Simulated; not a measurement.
# Ti2Mn4O8, PBE +U: a self-consistent calculation at fixed positions

Program: an electronic-structure code (development build), plane waves with its own PAW datasets. The cell matches entry 9005232 of the Crystallography Open Database, at 0.963 times its volume per atom.

## Input

Lengths are in Å, energies in eV and positions fractional. Keys for the starting density, mixing and convergence are left out.

```yaml
crystal:
  lattice:
    - [0.0, 4.28485106, 4.28485106]
    - [4.28485106, 0.0, 4.28485106]
    - [4.28485106, 4.28485106, 0.0]
  atoms:
    - { symbol: Ti, position: [0.125, 0.125, 0.125] }
    - { symbol: Ti, position: [0.875, 0.875, 0.875] }
    - { symbol: Mn, position: [0.5, 0.5, 0.5] }
    - { symbol: Mn, position: [0.0, 0.5, 0.5] }
    - { symbol: Mn, position: [0.5, 0.5, 0.0] }
    - { symbol: Mn, position: [0.5, 0.0, 0.5] }
    - { symbol: O, position: [0.2611, 0.2611, 0.2611] }
    - { symbol: O, position: [0.2833, 0.7389, 0.7389] }
    - { symbol: O, position: [0.2611, 0.2611, 0.7167] }
    - { symbol: O, position: [0.7389, 0.2833, 0.7389] }
    - { symbol: O, position: [0.7167, 0.2611, 0.2611] }
    - { symbol: O, position: [0.7389, 0.7389, 0.7389] }
    - { symbol: O, position: [0.2611, 0.7167, 0.2611] }
    - { symbol: O, position: [0.7389, 0.7389, 0.2833] }
kpoints:
  mp_grid: { grid: [4, 4, 4], shift: [0.0, 0.0, 0.0] }
magnetization:
  spin_polarized: true
scf:
  occupations: { method: fermi_dirac, width: 0.0373 }
hamiltonian:
  pseudopotentials: { kind: paw }
  xc: pbe
  hubbard:
    projectors: all-electron-ortho-atomic
    sites:
      - { species: Mn, l: d, u_eff: 1.22 }
      - { species: Ti, l: d, u_eff: 2.04 }
basis:
  ecutwfc: 420
```

## Result

- Free energy: -25135.9987 eV per cell, -1795.4285 eV per atom (its zero depends on the PAW datasets)
- Energy extrapolated to zero smearing: -25135.9948 eV per cell
- Valence electrons: 132
- k-points at the start of the run: 36 (the crystal's symmetry wasn't imposed)
- Spin: collinear
- Total spin moment of the cell: about 20.0 μB

Electrons near each atom are the smooth valence density's integral over a sphere (radii in Å: Ti 1.40, Mn 1.40, O 0.95). The spheres may overlap, only waves up to 11 Å⁻¹ are summed, and the values aren't ionic charges. The spin moments are the program's own, from other spheres that don't overlap.

| Atom | Electrons | Spin moment, μB |
|---|---|---|
| Ti 1 | 11.12 | 0.73 |
| Ti 2 | 11.12 | 0.73 |
| Mn 3 | 14.76 | 3.80 |
| Mn 4 | 14.76 | 3.80 |
| Mn 5 | 14.76 | 3.80 |
| Mn 6 | 14.76 | 3.80 |
| O 7 | 5.74 | 0.03 |
| O 8 | 5.74 | 0.03 |
| O 9 | 5.74 | 0.03 |
| O 10 | 5.74 | 0.03 |
| O 11 | 5.74 | 0.03 |
| O 12 | 5.74 | 0.03 |
| O 13 | 5.74 | 0.03 |
| O 14 | 5.74 | 0.03 |

Long-wave Fourier components of the smooth valence density, as its integral over the cell times exp(-iG·r), in electrons:

| h k l | d, Å | Re | Im |
|---|---|---|---|
| 0 0 1 | 4.948 | -16.6 | 0.00 |
| 0 1 0 | 4.948 | -16.6 | 0.00 |
| 1 0 0 | 4.948 | -16.6 | 0.00 |
| 1 1 1 | 4.948 | 16.6 | 0.00 |
| 0 1 -1 | 3.030 | 15.2 | 0.00 |
| 1 0 -1 | 3.030 | 15.2 | 0.00 |
| 1 1 2 | 3.030 | -15.2 | 0.00 |
| 1 2 1 | 3.030 | -15.2 | 0.00 |
| 1 -1 0 | 3.030 | 15.2 | 0.00 |
| 2 1 1 | 3.030 | -15.2 | 0.00 |
| 0 1 2 | 2.584 | -26.7 | 0.00 |
| 0 2 1 | 2.584 | -26.7 | 0.00 |
| 1 0 2 | 2.584 | -26.7 | 0.00 |
| 1 1 -1 | 2.584 | 26.7 | 0.00 |

This state isn't known to be the ground state.
